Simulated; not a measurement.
# PtF6Zn, PBE: a self-consistent calculation at fixed positions

Program: an electronic-structure code (development build), plane waves with its own PAW datasets. The cell is strained, with displaced atoms. It was generated, and needn't be a real material.

## Input

Lengths are in Å, energies in eV and positions fractional. Keys for the starting density, mixing and convergence are left out.

```yaml
crystal:
  lattice:
    - [2.472657, 4.223547, 0.023617]
    - [-2.380484, 4.170331, -0.000201]
    - [-0.008692, -2.785453, 4.469604]
  atoms:
    - { symbol: Pt, position: [0.997351, 0.010355, 0.993523] }
    - { symbol: F, position: [0.233221, 0.636643, 0.754489] }
    - { symbol: F, position: [0.855298, 0.237156, 0.745948] }
    - { symbol: F, position: [0.633874, 0.873247, 0.735236] }
    - { symbol: F, position: [0.76522, 0.362594, 0.262038] }
    - { symbol: F, position: [0.166988, 0.748084, 0.259095] }
    - { symbol: F, position: [0.367419, 0.131004, 0.261402] }
    - { symbol: Zn, position: [0.489026, 0.496948, 0.503008] }
kpoints:
  mp_grid: { grid: [5, 5, 4], shift: [0.0, 0.0, 0.0] }
magnetization:
  spin_polarized: false
scf:
  occupations: { method: fermi_dirac }
  lower_state_search: "off"
hamiltonian:
  pseudopotentials: { kind: paw }
  xc: pbe
basis:
  ecutwfc: 420
```

## Result

- Free energy: -20687.0314 eV per cell, -2585.8789 eV per atom (its zero depends on the PAW datasets)
- Energy extrapolated to zero smearing: -20687.0314 eV per cell
- Valence electrons: 72
- k-points at the start of the run: 51
- Spin: not polarised

Electrons near each atom are the smooth valence density's integral over a sphere (radii in Å: Pt 1.40, F 0.96, Zn 1.40). The spheres may overlap, only waves up to 11 Å⁻¹ are summed, and the values aren't ionic charges.

| Atom | Electrons |
|---|---|
| Pt 1 | 18.46 |
| F 2 | 6.85 |
| F 3 | 6.91 |
| F 4 | 6.78 |
| F 5 | 6.81 |
| F 6 | 6.81 |
| F 7 | 6.81 |
| Zn 8 | 12.74 |

Long-wave Fourier components of the smooth valence density, as the integral over the cell of the density times exp(-iG·r), in electrons:

| h k l | d, Å | Re | Im |
|---|---|---|---|
| 0 0 1 | 4.477 | 2.06 | 0.70 |
| 1 0 0 | 4.057 | 3.42 | -0.88 |
| 1 1 -1 | 3.999 | 6.59 | -1.58 |
| 0 1 0 | 3.969 | 4.31 | -1.11 |
| 1 0 -1 | 3.568 | 28.1 | -0.80 |
| 1 1 0 | 3.567 | 27.3 | 0.25 |
| 0 1 -1 | 3.546 | 26.1 | -1.36 |
| 1 0 1 | 2.647 | 11.7 | 1.16 |
| 1 1 -2 | 2.615 | 11.4 | -1.47 |
| 0 1 1 | 2.606 | 11.7 | 0.47 |
| 2 1 -1 | 2.447 | 5.66 | 0.29 |
| 1 -1 0 | 2.426 | 1.18 | 1.96 |
| 1 2 -1 | 2.401 | 2.28 | -0.37 |
| 1 1 1 | 2.268 | -0.97 | -0.43 |

This state isn't known to be the ground state.
